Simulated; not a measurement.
# Ge2Se2Ni2, PBEsol with spin-orbit coupling: a self-consistent calculation at fixed positions

Program: an electronic-structure code (development build), plane waves with its own PAW datasets. The cell is a known structure type with other elements put in, at an estimated volume. It was generated, and needn't be a real material.

## Input

Lengths are in Å, energies in eV and positions fractional. Keys for the starting density, mixing and convergence are left out.

```yaml
crystal:
  lattice:
    - [3.48822847, 0.0, 0.0]
    - [0.0, 3.48822847, 0.0]
    - [0.0, 0.0, 8.04679649]
  atoms:
    - { symbol: Ge, position: [0.0, 0.0, 0.0] }
    - { symbol: Ge, position: [0.5, 0.5, 0.0] }
    - { symbol: Se, position: [0.5, 0.0, 0.6219] }
    - { symbol: Se, position: [0.0, 0.5, 0.3781] }
    - { symbol: Ni, position: [0.5, 0.0, 0.2574], spin: 2, spin_axis: [0.0, 0.0, 1.0] }
    - { symbol: Ni, position: [0.0, 0.5, 0.7426], spin: 2, spin_axis: [0.0, 0.0, 1.0] }
kpoints:
  mp_grid: { grid: [5, 5, 3], shift: [0.0, 0.0, 0.5] }
magnetization:
  noncollinear: true
  spin_orbit: true
scf:
  occupations: { method: fermi_dirac }
hamiltonian:
  pseudopotentials: { kind: paw_fr }
  xc: pbesol
basis:
  ecutwfc: 420
```

## Result

- Free energy: -30965.3024 eV per cell, -5160.8837 eV per atom (its zero depends on the PAW datasets)
- Energy extrapolated to zero smearing: -30965.2225 eV per cell
- Valence electrons: 96
- k-points at the start of the run: 12
- Spin: spinor wavefunctions, with every site's spin moment under 0.01 μB

Electrons near each atom are the smooth valence density's integral over a sphere (radii in Å: Ge 1.40, Se 1.40, Ni 1.38). The spheres may overlap, only waves up to 11 Å⁻¹ are summed, and the values aren't ionic charges.

| Atom | Electrons |
|---|---|
| Ge 1 | 13.24 |
| Ge 2 | 13.24 |
| Se 3 | 14.86 |
| Se 4 | 14.86 |
| Ni 5 | 17.42 |
| Ni 6 | 17.42 |

Long-wave Fourier components of the smooth valence density, as its integral over the cell times exp(-iG·r), in electrons:

| h k l | d, Å | Re | Im |
|---|---|---|---|
| 0 0 1 | 8.047 | 2.99 | 0.00 |
| 0 0 2 | 4.023 | -7.14 | 0.00 |
| 0 1 1 | 3.200 | 0.00 | -12.3 |
| 0 1 -1 | 3.200 | 0.00 | 12.3 |
| 1 0 1 | 3.200 | 0.00 | 12.3 |
| 1 0 -1 | 3.200 | 0.00 | -12.3 |
| 0 0 3 | 2.682 | 34.9 | 0.00 |
| 0 1 2 | 2.636 | 0.00 | -17.5 |
| 0 1 -2 | 2.636 | 0.00 | 17.5 |
| 1 0 2 | 2.636 | 0.00 | 17.5 |
| 1 0 -2 | 2.636 | 0.00 | -17.5 |
| 1 1 0 | 2.467 | -26.1 | 0.00 |
| 1 -1 0 | 2.467 | -26.1 | 0.00 |
| 1 1 1 | 2.358 | 30.6 | 0.00 |

This state isn't known to be the ground state.
